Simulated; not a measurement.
# Mn2Ce4H2, PBE: a self-consistent calculation at fixed positions

Program: an electronic-structure code (development build), plane waves with its own PAW datasets. The cell is a known structure type with other elements put in, at an estimated volume. It was generated, and needn't be a real material.

## Input

Lengths are in Å, energies in eV and positions fractional. Keys for the starting density, mixing and convergence are left out.

```yaml
crystal:
  lattice:
    - [1.93627837, 3.35372827, 0.0]
    - [-1.93627837, 3.35372827, 0.0]
    - [0.0, 0.0, 11.9432069]
  atoms:
    - { symbol: Mn, position: [0.0, 0.0, 0.0] }
    - { symbol: Mn, position: [0.0, 0.0, 0.5] }
    - { symbol: Ce, position: [0.33333, 0.33334, 0.1077] }
    - { symbol: Ce, position: [0.66666, 0.66667, 0.6077] }
    - { symbol: Ce, position: [0.33333, 0.33334, 0.3923] }
    - { symbol: Ce, position: [0.66667, 0.66667, 0.8923] }
    - { symbol: H, position: [0.33333, 0.33334, 0.25] }
    - { symbol: H, position: [0.66666, 0.66667, 0.75] }
kpoints:
  mp_grid: { grid: [5, 5, 2], shift: [0.0, 0.0, 0.5] }
magnetization:
  spin_polarized: true
scf:
  occupations: { method: fermi_dirac }
hamiltonian:
  pseudopotentials: { kind: paw }
  xc: pbe
basis:
  ecutwfc: 420
```

## Result

- Free energy: -34125.5351 eV per cell, -4265.6919 eV per atom (its zero depends on the PAW datasets)
- Energy extrapolated to zero smearing: -34125.3725 eV per cell
- Valence electrons: 80
- k-points at the start of the run: 5
- Spin: collinear, with every site's spin moment under 0.01 μB

Electrons near each atom are the smooth valence density's integral over a sphere (radii in Å: Mn 1.40, Ce 1.40, H 0.66). The spheres may overlap, only waves up to 11 Å⁻¹ are summed, and the values aren't ionic charges.

| Atom | Electrons |
|---|---|
| Mn 1 | 15.25 |
| Mn 2 | 15.25 |
| Ce 3 | 9.84 |
| Ce 4 | 9.84 |
| Ce 5 | 9.84 |
| Ce 6 | 9.84 |
| H 7 | 0.94 |
| H 8 | 0.94 |

Long-wave Fourier components of the smooth valence density, as its integral over the cell times exp(-iG·r), in electrons:

| h k l | d, Å | Re | Im |
|---|---|---|---|
| 0 0 2 | 5.972 | 33.5 | 0.00 |
| 0 1 0 | 3.354 | 10.8 | 0.00 |
| 1 0 0 | 3.354 | 10.8 | 0.00 |
| 1 1 0 | 3.354 | 10.8 | 0.00 |
| 0 1 1 | 3.229 | -12.6 | 0.00 |
| 0 1 -1 | 3.229 | 12.6 | 0.00 |
| 1 0 1 | 3.229 | -12.6 | 0.00 |
| 1 0 -1 | 3.229 | 12.6 | 0.00 |
| 1 1 1 | 3.229 | 12.6 | 0.00 |
| 1 1 -1 | 3.229 | -12.6 | 0.00 |
| 0 0 4 | 2.986 | 6.14 | 0.00 |
| 0 1 2 | 2.924 | 19.5 | 0.00 |
| 0 1 -2 | 2.924 | 19.5 | 0.00 |
| 1 0 2 | 2.924 | 19.5 | 0.00 |

This state isn't known to be the ground state. An open f shell has many self-consistent states, and a run often ends in a higher one.
